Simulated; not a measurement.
# Cu2H2, HSE06: a self-consistent calculation at fixed positions

Program: an electronic-structure code (development build), plane waves with its own PAW datasets. The cell is strained, with displaced atoms. It was generated, and needn't be a real material.

## Input

Lengths are in Å, energies in eV and positions fractional. Keys for the starting density, mixing and convergence are left out.

```yaml
crystal:
  lattice:
    - [1.477024, 2.562813, -0.005403]
    - [-1.475851, 2.562136, -0.002822]
    - [-0.004116, -0.007573, 4.675008]
  atoms:
    - { symbol: Cu, position: [0.333837, 0.372735, 0.989049], spin: 1.0 }
    - { symbol: Cu, position: [0.60897, 0.750214, 0.510273], spin: 1.0 }
    - { symbol: H, position: [0.27449, 0.340751, 0.353676] }
    - { symbol: H, position: [0.668514, 0.649601, 0.847753] }
kpoints:
  mp_grid: { grid: [4, 4, 2], shift: [0, 0, 0] }
magnetization:
  spin_polarized: true
scf:
  occupations: { method: fermi_dirac }
hamiltonian:
  pseudopotentials: { kind: paw }
  xc: hse06
basis:
  ecutwfc: 420
```

## Result

The hybrid ran on the mesh above. Its free energy and density were then corrected to a 7×7×4 mesh, by adding the change that a PBE run showed between the two meshes.

- Free energy: -13279.7120 eV per cell, -3319.9280 eV per atom (its zero depends on the PAW datasets)
- Valence electrons: 40
- k-points at the start of the run: 20
- Spin: collinear, with every site's spin moment under 0.01 μB

Electrons near each atom are the smooth valence density's integral over a sphere (radii in Å: Cu 1.40, H 0.66). The spheres may overlap, only waves up to 11 Å⁻¹ are summed, and the values aren't ionic charges.

| Atom | Electrons |
|---|---|
| Cu 1 | 18.51 |
| Cu 2 | 18.57 |
| H 3 | 0.69 |
| H 4 | 0.72 |

Long-wave Fourier components of the smooth valence density, as the integral over the cell of the density times exp(-iG·r), in electrons:

| h k l | d, Å | Re | Im |
|---|---|---|---|
| 0 0 1 | 4.675 | -0.03 | 2.27 |
| 1 1 0 | 2.562 | -12.9 | 2.41 |
| 1 0 0 | 2.559 | -17.6 | -3.21 |
| 0 1 0 | 2.558 | -10.0 | 3.78 |
| 0 0 2 | 2.337 | 25.0 | 1.11 |
| 1 1 -1 | 2.250 | 4.19 | 21.7 |
| 1 0 -1 | 2.248 | 3.84 | -16.8 |
| 0 1 -1 | 2.244 | -7.80 | -20.2 |
| 1 1 1 | 2.244 | 5.12 | 20.5 |
| 0 1 1 | 2.244 | -9.60 | -21.4 |
| 1 0 1 | 2.242 | 2.73 | -19.2 |
| 1 1 -2 | 1.730 | -6.68 | 1.87 |
| 1 0 -2 | 1.729 | -14.8 | -2.45 |
| 0 1 -2 | 1.726 | -9.17 | 4.15 |

This state isn't known to be the ground state.
